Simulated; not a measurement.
# Ti4C2Se2, r2SCAN: a self-consistent calculation at fixed positions

Program: an electronic-structure code (development build), plane waves with its own PAW datasets. The cell is a known structure type with other elements put in, then strained and with its atoms displaced. It was generated, and needn't be a real material.

## Input

Lengths are in Å, energies in eV and positions fractional. Keys for the starting density, mixing and convergence are left out.

```yaml
crystal:
  lattice:
    - [1.594063, 2.765486, 0.00135]
    - [-1.654335, 2.800285, -0.033468]
    - [0.121484, -0.064699, 11.336611]
  atoms:
    - { symbol: Ti, position: [0.331022, 0.315604, 0.096914] }
    - { symbol: Ti, position: [0.649672, 0.680434, 0.597756] }
    - { symbol: Ti, position: [0.344403, 0.323228, 0.389803] }
    - { symbol: Ti, position: [0.62586, 0.722067, 0.899147] }
    - { symbol: C, position: [0.976821, 0.992199, 0.988725] }
    - { symbol: C, position: [0.98732, 0.997442, 0.498594] }
    - { symbol: Se, position: [0.66193, 0.640238, 0.244541] }
    - { symbol: Se, position: [0.359832, 0.315349, 0.756306] }
kpoints:
  mp_grid: { grid: [6, 6, 2], shift: [0.5, 0.5, 0.0] }
magnetization:
  spin_polarized: false
scf:
  occupations: { method: fermi_dirac }
  lower_state_search: "off"
hamiltonian:
  pseudopotentials: { kind: paw }
  xc: r2scan
basis:
  ecutwfc: 500
```

## Result

- Free energy: -21485.8283 eV per cell, -2685.7285 eV per atom (its zero depends on the PAW datasets)
- Energy extrapolated to zero smearing: -21485.7928 eV per cell
- Valence electrons: 88
- k-points at the start of the run: 36
- Spin: not polarised

Electrons near each atom are the smooth valence density's integral over a sphere (radii in Å: Ti 1.40, C 1.06, Se 1.40). The spheres may overlap, only waves up to 11 Å⁻¹ are summed, and the values aren't ionic charges.

| Atom | Electrons |
|---|---|
| Ti 1 | 11.30 |
| Ti 2 | 11.23 |
| Ti 3 | 11.27 |
| Ti 4 | 11.60 |
| C 5 | 3.96 |
| C 6 | 3.87 |
| Se 7 | 15.63 |
| Se 8 | 15.58 |

Long-wave Fourier components of the smooth valence density, as its integral over the cell times exp(-iG·r), in electrons:

| h k l | d, Å | Re | Im |
|---|---|---|---|
| 0 0 1 | 11.334 | 1.59 | -0.25 |
| 0 0 2 | 5.667 | -9.29 | 1.31 |
| 0 0 3 | 3.778 | -1.31 | 1.13 |
| 0 0 4 | 2.833 | 2.51 | -1.93 |
| 0 1 0 | 2.831 | -16.3 | -0.84 |
| 1 1 0 | 2.782 | -18.4 | -0.10 |
| 1 0 0 | 2.779 | -23.6 | 0.07 |
| 0 1 -1 | 2.763 | -1.31 | -3.81 |
| 0 1 1 | 2.731 | 3.54 | 3.64 |
| 1 1 -1 | 2.709 | 3.79 | 1.45 |
| 1 0 1 | 2.707 | 2.86 | -2.78 |
| 1 1 1 | 2.695 | -6.96 | -0.42 |
| 1 0 -1 | 2.691 | -4.51 | 0.84 |
| 0 1 -2 | 2.558 | 10.7 | 0.77 |

This state isn't known to be the ground state.
